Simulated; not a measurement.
# Be4B2, a composed functional: a self-consistent calculation at fixed positions

Program: an electronic-structure code (development build), plane waves with its own PAW datasets. The cell is a known structure type with other elements put in, then strained and with its atoms displaced. It was generated, and needn't be a real material.

## Input

Lengths are in Å, energies in eV and positions fractional. Keys for the starting density, mixing and convergence are left out.

```yaml
crystal:
  lattice:
    - [-2.203949, 2.342238, 1.922078]
    - [2.343595, -2.321779, 2.065262]
    - [2.197128, 2.314958, -1.8975]
  atoms:
    - { symbol: Be, position: [0.664782, 0.162288, 0.831626] }
    - { symbol: Be, position: [0.17409, 0.342632, 0.501496] }
    - { symbol: Be, position: [0.334275, 0.833756, 0.167812] }
    - { symbol: Be, position: [0.833442, 0.659894, 0.501831] }
    - { symbol: B, position: [0.236, 0.232616, 0.997331] }
    - { symbol: B, position: [0.746644, 0.735641, 0.001261] }
kpoints:
  mp_grid: { grid: [4, 4, 3], shift: [0, 0, 0] }
magnetization:
  spin_polarized: false
scf:
  occupations: { method: fermi_dirac, width: 0.0727 }
hamiltonian:
  pseudopotentials: { kind: paw }
  xc: { exchange: pbe, correlation: pbe, exx: { coeff: 0.092 } }
basis:
  ecutwfc: 420
```

## Result

The hybrid ran on the mesh above. Its free energy and density were then corrected to a 6×6×6 mesh, by adding the change that a PBE run showed between the two meshes.

- Free energy: -681.4384 eV per cell, -113.5731 eV per atom (its zero depends on the PAW datasets)
- Valence electrons: 14
- k-points at the start of the run: 26
- Spin: not polarised

Electrons near each atom are the smooth valence density's integral over a sphere (radii in Å: Be 1.31, B 1.15). The spheres may overlap, only waves up to 11 Å⁻¹ are summed, and the values aren't ionic charges.

| Atom | Electrons |
|---|---|
| Be 1 | 2.73 |
| Be 2 | 2.73 |
| Be 3 | 2.72 |
| Be 4 | 2.75 |
| B 5 | 3.26 |
| B 6 | 3.26 |

Long-wave Fourier components of the smooth valence density, as its integral over the cell times exp(-iG·r), in electrons:

| h k l | d, Å | Re | Im |
|---|---|---|---|
| 1 -1 0 | 3.254 | 2.38 | -0.15 |
| 0 0 1 | 3.242 | 2.40 | 0.03 |
| 0 1 0 | 3.103 | -0.02 | 0.02 |
| 1 0 0 | 3.041 | 0.06 | -0.01 |
| 0 1 -1 | 3.010 | 0.08 | -0.01 |
| 1 0 -1 | 2.889 | 0.09 | 0.01 |
| 1 -1 1 | 2.329 | 1.14 | -0.06 |
| 1 -1 -1 | 2.266 | 1.06 | -0.08 |
| 1 1 -1 | 1.990 | -0.88 | -0.20 |
| 1 0 1 | 1.868 | -0.05 | 0.00 |
| 0 1 1 | 1.865 | 0.09 | 0.00 |
| 1 -2 0 | 1.862 | -0.08 | 0.00 |
| 1 -2 1 | 1.857 | 0.05 | 0.00 |
| 2 -1 0 | 1.822 | 0.03 | 0.00 |

This state isn't known to be the ground state.
